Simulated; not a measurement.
# Cr2S2Se, a composed functional: a self-consistent calculation at fixed positions

Program: an electronic-structure code (development build), plane waves with its own PAW datasets. The cell is a crystal's, with a point defect. It was generated, and needn't be a real material.

## Input

Lengths are in Å, energies in eV and positions fractional. Keys for the starting density, mixing and convergence are left out.

```yaml
crystal:
  lattice:
    - [3.844056, -0.112772, 0.014543]
    - [-2.019691, 3.330545, 0.007683]
    - [0.024268, 0.028816, 6.466394]
  atoms:
    - { symbol: Cr, position: [0.994108, 0.957504, 0.005441] }
    - { symbol: Cr, position: [0.932658, 0.987099, 0.531297] }
    - { symbol: S, position: [0.306053, 0.671674, 0.242182] }
    - { symbol: S, position: [0.679069, 0.341935, 0.741697] }
    - { symbol: Se, position: [0.329983, 0.723593, 0.830028] }
kpoints:
  mp_grid: { grid: [6, 6, 3], shift: [0.5, 0.0, 0.0] }
magnetization:
  spin_polarized: false
scf:
  occupations: { method: cold, width: 0.0716 }
  lower_state_search: "off"
hamiltonian:
  pseudopotentials: { kind: paw }
  xc:
    exchange: { pbe: { weight: 1.0, kappa: 0.675, mu: 0.1989 } }
    correlation: { pbe: { weight: 1.0, beta: 0.0613 } }
basis:
  ecutwfc: 420
```

## Result

- Free energy: -13988.3219 eV per cell, -2797.6644 eV per atom (its zero depends on the PAW datasets)
- Energy extrapolated to zero smearing: -13988.3214 eV per cell
- Valence electrons: 56
- k-points at the start of the run: 54
- Spin: not polarised

Electrons near each atom are the smooth valence density's integral over a sphere (radii in Å: Cr 1.40, S 1.32, Se 1.40). The spheres may overlap, only waves up to 11 Å⁻¹ are summed, and the values aren't ionic charges.

| Atom | Electrons |
|---|---|
| Cr 1 | 13.46 |
| Cr 2 | 13.01 |
| S 3 | 5.22 |
| S 4 | 5.89 |
| Se 5 | 15.89 |

Long-wave Fourier components of the smooth valence density, as its integral over the cell times exp(-iG·r), in electrons:

| h k l | d, Å | Re | Im |
|---|---|---|---|
| 0 0 1 | 6.466 | 7.21 | 14.7 |
| 1 -1 0 | 3.400 | 6.48 | 7.97 |
| 0 1 0 | 3.270 | 14.5 | 14.8 |
| 0 0 2 | 3.233 | 6.99 | 4.54 |
| 1 0 0 | 3.228 | 11.0 | -5.61 |
| 1 -1 1 | 3.012 | -6.05 | -7.38 |
| 1 -1 -1 | 3.006 | -1.15 | 3.74 |
| 0 1 1 | 2.929 | -5.97 | 6.89 |
| 0 1 -1 | 2.907 | 4.20 | 7.15 |
| 1 0 1 | 2.901 | 1.50 | -11.4 |
| 1 0 -1 | 2.875 | -4.38 | -4.81 |
| 1 -1 2 | 2.345 | 15.9 | -11.3 |
| 1 -1 -2 | 2.340 | 23.5 | 6.89 |
| 0 1 2 | 2.310 | 9.56 | -6.59 |

This state isn't known to be the ground state.
